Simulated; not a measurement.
# O6F2K6C2, r2SCAN: a self-consistent calculation at fixed positions

Program: an electronic-structure code (development build), plane waves with its own PAW datasets. The cell is a slab in vacuum. It was generated, and needn't be a real material.

## Input

Lengths are in Å, energies in eV and positions fractional. Keys for the starting density, mixing and convergence are left out.

```yaml
crystal:
  lattice:
    - [6.864187, 0.0, 0.0]
    - [2.872428, -6.174566, 0.0]
    - [0.0, 0.0, 16.316332]
  atoms:
    - { symbol: O, position: [0.819588, 0.967683, 0.291914] }
    - { symbol: O, position: [0.880393, 0.06237, 0.165724] }
    - { symbol: O, position: [0.118307, 0.756251, 0.22695] }
    - { symbol: O, position: [0.687443, 0.535558, 0.349251] }
    - { symbol: O, position: [0.335031, 0.159238, 0.108726] }
    - { symbol: O, position: [0.110965, 0.468518, 0.043077] }
    - { symbol: F, position: [0.237853, 0.263092, 0.326208] }
    - { symbol: F, position: [0.597492, 0.618189, 0.137695] }
    - { symbol: K, position: [0.232061, 0.80846, 0.069718] }
    - { symbol: K, position: [0.761834, 0.340909, 0.020701] }
    - { symbol: K, position: [0.488777, 0.381583, 0.228159] }
    - { symbol: K, position: [0.980325, 0.413168, 0.20125] }
    - { symbol: K, position: [0.437377, 0.880216, 0.256881] }
    - { symbol: K, position: [0.716463, 0.852342, 0.044039] }
    - { symbol: C, position: [0.934514, 0.931493, 0.227906] }
    - { symbol: C, position: [0.291517, 0.280988, 0.04366] }
kpoints:
  mp_grid: { grid: [3, 3, 1], shift: [0.5, 0.0, 0.0] }
magnetization:
  spin_polarized: false
scf:
  occupations: { method: fermi_dirac, width: 0.0466 }
  lower_state_search: "off"
hamiltonian:
  pseudopotentials: { kind: paw }
  xc: r2scan
basis:
  ecutwfc: 500
```

## Result

- Free energy: -14789.5099 eV per cell, -924.3444 eV per atom (its zero depends on the PAW datasets)
- Energy extrapolated to zero smearing: -14789.4180 eV per cell
- Valence electrons: 112
- k-points at the start of the run: 5
- Spin: not polarised

Electrons near each atom are the smooth valence density's integral over a sphere (radii in Å: O 0.95, F 0.96, K 1.40, C 1.06). The spheres may overlap, only waves up to 11 Å⁻¹ are summed, and the values aren't ionic charges.

| Atom | Electrons |
|---|---|
| O 1 | 5.89 |
| O 2 | 5.95 |
| O 3 | 5.89 |
| O 4 | 5.22 |
| O 5 | 5.90 |
| O 6 | 5.83 |
| F 7 | 6.63 |
| F 8 | 6.74 |
| K 9 | 7.86 |
| K 10 | 7.82 |
| K 11 | 7.86 |
| K 12 | 7.87 |
| K 13 | 7.86 |
| K 14 | 7.84 |
| C 15 | 5.87 |
| C 16 | 4.77 |

Long-wave Fourier components of the smooth valence density, as the integral over the cell of the density times exp(-iG·r), in electrons:

| h k l | d, Å | Re | Im |
|---|---|---|---|
| 0 0 1 | 16.316 | 42.7 | -76.7 |
| 0 0 2 | 8.158 | -17.2 | -29.7 |
| 1 0 0 | 6.224 | 0.05 | 1.53 |
| 0 1 0 | 6.175 | -3.71 | -1.64 |
| 1 0 1 | 5.815 | 1.65 | 0.50 |
| 1 0 -1 | 5.815 | 2.80 | -0.43 |
| 0 1 1 | 5.775 | -1.33 | 0.28 |
| 0 1 -1 | 5.775 | -2.57 | 0.84 |
| 1 1 0 | 5.764 | -3.04 | -3.01 |
| 0 0 3 | 5.439 | 10.1 | -1.10 |
| 1 1 1 | 5.435 | -1.99 | -0.46 |
| 1 1 -1 | 5.435 | 0.71 | 0.59 |
| 1 0 2 | 4.948 | -2.64 | -0.52 |
| 1 0 -2 | 4.948 | 3.01 | 3.70 |

This state isn't known to be the ground state.
